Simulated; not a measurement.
# In4Eu2, PBE: a self-consistent calculation at fixed positions

Program: an electronic-structure code (development build), plane waves with its own PAW datasets. The cell matches entry 1524594 of the Crystallography Open Database, at 1.011 times its volume per atom.

## Input

Lengths are in Å, energies in eV and positions fractional. Keys for the starting density, mixing and convergence are left out.

```yaml
crystal:
  lattice:
    - [4.992845, 0.0, 0.0]
    - [-2.496422, 4.323934, 0.0]
    - [0.0, 0.0, 7.897225]
  atoms:
    - { symbol: In, position: [0.3333, 0.6667, 0.454] }
    - { symbol: In, position: [0.6666, 0.3333, 0.954] }
    - { symbol: In, position: [0.3333, 0.6667, 0.046] }
    - { symbol: In, position: [0.6667, 0.3334, 0.546] }
    - { symbol: Eu, position: [0.0, 0.0, 0.25] }
    - { symbol: Eu, position: [0.0, 0.0, 0.75] }
kpoints:
  mp_grid: { grid: [4, 4, 3], shift: [0.0, 0.0, 0.5] }
magnetization:
  spin_polarized: false
scf:
  occupations: { method: fermi_dirac }
  lower_state_search: "off"
hamiltonian:
  pseudopotentials: { kind: paw }
  xc: pbe
basis:
  ecutwfc: 420
```

## Result

- Free energy: -39913.8315 eV per cell, -6652.3052 eV per atom (its zero depends on the PAW datasets)
- Energy extrapolated to zero smearing: -39912.9353 eV per cell
- Valence electrons: 86
- k-points at the start of the run: 17
- Spin: not polarised

Electrons near each atom are the smooth valence density's integral over a sphere (radii in Å: In 1.40, Eu 1.40). The spheres may overlap, only waves up to 11 Å⁻¹ are summed, and the values aren't ionic charges.

| Atom | Electrons |
|---|---|
| In 1 | 11.51 |
| In 2 | 11.51 |
| In 3 | 11.51 |
| In 4 | 11.51 |
| Eu 5 | 14.73 |
| Eu 6 | 14.73 |

Long-wave Fourier components of the smooth valence density, as its integral over the cell times exp(-iG·r), in electrons:

| h k l | d, Å | Re | Im |
|---|---|---|---|
| 0 1 0 | 4.324 | 5.34 | 0.00 |
| 1 0 0 | 4.324 | 5.34 | 0.00 |
| 1 -1 0 | 4.324 | 5.34 | -0.01 |
| 0 0 2 | 3.949 | 7.50 | 0.00 |
| 0 1 1 | 3.793 | 8.96 | 0.00 |
| 0 1 -1 | 3.793 | -8.95 | 0.00 |
| 1 0 1 | 3.793 | -8.96 | 0.00 |
| 1 0 -1 | 3.793 | 8.95 | 0.00 |
| 1 -1 1 | 3.793 | 8.96 | 0.00 |
| 1 -1 -1 | 3.793 | -8.96 | 0.00 |
| 0 1 2 | 2.916 | -31.0 | 0.00 |
| 0 1 -2 | 2.916 | -31.0 | 0.00 |
| 1 0 2 | 2.916 | -31.0 | 0.00 |
| 1 0 -2 | 2.916 | -31.0 | 0.00 |

This state isn't known to be the ground state.
